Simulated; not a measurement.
# UO2F2, a composed functional: a self-consistent calculation at fixed positions

Program: an electronic-structure code (development build), plane waves with its own PAW datasets. The cell matches entry 9009152 of the Crystallography Open Database, at 1.000 times its volume per atom.

## Input

Lengths are in Å, energies in eV and positions fractional. Keys for the starting density, mixing and convergence are left out.

```yaml
crystal:
  lattice:
    - [2.103, 1.21417, 5.23067]
    - [-2.103, 1.21417, 5.23067]
    - [0.0, -2.42834, 5.23067]
  atoms:
    - { symbol: U, position: [0.0, 0.0, 0.0] }
    - { symbol: O, position: [0.122, 0.122, 0.122] }
    - { symbol: O, position: [0.878, 0.878, 0.878] }
    - { symbol: F, position: [0.294, 0.294, 0.294] }
    - { symbol: F, position: [0.706, 0.706, 0.706] }
kpoints:
  mp_grid: { grid: [3, 3, 3], shift: [0, 0, 0] }
magnetization:
  spin_polarized: false
scf:
  occupations: { method: fermi_dirac }
hamiltonian:
  pseudopotentials: { kind: paw }
  xc: { exchange: pbe, correlation: pbe, exx: { coeff: 0.227 } }
basis:
  ecutwfc: 420
```

## Result

The hybrid ran on the mesh above. Its free energy and density were then corrected to a 5×5×5 mesh, by adding the change that a PBE run showed between the two meshes.

- Free energy: -16841.9633 eV per cell, -3368.3927 eV per atom (its zero depends on the PAW datasets)
- Valence electrons: 40
- k-points at the start of the run: 6
- Spin: not polarised

Electrons near each atom are the smooth valence density's integral over a sphere (radii in Å: U 1.40, O 0.95, F 0.96). The spheres may overlap, only waves up to 11 Å⁻¹ are summed, and the values aren't ionic charges.

| Atom | Electrons |
|---|---|
| U 1 | 11.21 |
| O 2 | 5.63 |
| O 3 | 5.63 |
| F 4 | 6.73 |
| F 5 | 6.73 |

Long-wave Fourier components of the smooth valence density, as the integral over the cell of the density times exp(-iG·r), in electrons:

| h k l | d, Å | Re | Im |
|---|---|---|---|
| 1 1 1 | 5.231 | 11.7 | 0.00 |
| 1 0 0 | 3.548 | 10.6 | 0.00 |
| 0 0 1 | 3.548 | 10.6 | 0.00 |
| 0 1 0 | 3.548 | 10.6 | 0.00 |
| 1 0 1 | 3.304 | -3.23 | 0.00 |
| 0 1 1 | 3.304 | -3.23 | 0.00 |
| 1 1 0 | 3.304 | -3.23 | 0.00 |
| 2 1 1 | 2.669 | 0.77 | 0.00 |
| 1 1 2 | 2.669 | 0.77 | 0.00 |
| 1 2 1 | 2.669 | 0.77 | 0.00 |
| 2 2 2 | 2.615 | 3.79 | 0.00 |
| 2 1 2 | 2.378 | -11.8 | 0.00 |
| 1 2 2 | 2.378 | -11.8 | 0.00 |
| 2 2 1 | 2.378 | -11.8 | 0.00 |

This state isn't known to be the ground state.
